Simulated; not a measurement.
# NiTiO2, BLYP: a self-consistent calculation at fixed positions

Program: an electronic-structure code (development build), plane waves with its own PAW datasets. The cell is a known structure type with other elements put in, at an estimated volume. It was generated, and needn't be a real material.

## Input

Lengths are in Å, energies in eV and positions fractional. Keys for the starting density, mixing and convergence are left out.

```yaml
crystal:
  lattice:
    - [1.42930269, 2.47562161, 0.0]
    - [-1.42930269, 2.47562161, 0.0]
    - [0.0, -1.65041441, 5.98850084]
  atoms:
    - { symbol: Ni, position: [0.0, 0.0, 0.0] }
    - { symbol: Ti, position: [0.5, 0.5, 0.5] }
    - { symbol: O, position: [0.11215, 0.11215, 0.33645] }
    - { symbol: O, position: [0.88785, 0.88785, 0.66355] }
kpoints:
  mp_grid: { grid: [7, 7, 3], shift: [0.0, 0.0, 0.5] }
magnetization:
  spin_polarized: false
scf:
  occupations: { method: cold, width: 0.0386 }
  lower_state_search: "off"
hamiltonian:
  pseudopotentials: { kind: paw }
  xc: blyp
basis:
  ecutwfc: 420
```

## Result

- Free energy: -9495.5100 eV per cell, -2373.8775 eV per atom (its zero depends on the PAW datasets)
- Energy extrapolated to zero smearing: -9495.5099 eV per cell
- Valence electrons: 42
- k-points at the start of the run: 44
- Spin: not polarised

Electrons near each atom are the smooth valence density's integral over a sphere (radii in Å: Ni 1.38, Ti 1.40, O 0.95). The spheres may overlap, only waves up to 11 Å⁻¹ are summed, and the values aren't ionic charges.

| Atom | Electrons |
|---|---|
| Ni 1 | 17.40 |
| Ti 2 | 12.58 |
| O 3 | 5.87 |
| O 4 | 5.87 |

Long-wave Fourier components of the smooth valence density, as its integral over the cell times exp(-iG·r), in electrons:

| h k l | d, Å | Re | Im |
|---|---|---|---|
| 0 0 1 | 5.989 | 0.63 | 0.00 |
| 0 0 2 | 2.994 | 16.8 | 0.00 |
| 1 0 0 | 2.452 | 11.9 | 0.00 |
| 1 1 -1 | 2.452 | 11.9 | 0.00 |
| 0 1 0 | 2.452 | 11.9 | 0.00 |
| 1 0 -1 | 2.387 | 19.0 | 0.00 |
| 1 1 0 | 2.387 | 19.1 | 0.00 |
| 0 1 -1 | 2.387 | 19.0 | 0.00 |
| 1 0 1 | 2.168 | 10.1 | 0.00 |
| 1 1 -2 | 2.168 | 10.1 | 0.00 |
| 0 1 1 | 2.168 | 10.1 | 0.00 |
| 0 1 -2 | 2.039 | -0.12 | 0.00 |
| 1 0 -2 | 2.039 | -0.12 | 0.00 |
| 1 1 1 | 2.039 | -0.11 | 0.00 |

This state isn't known to be the ground state.
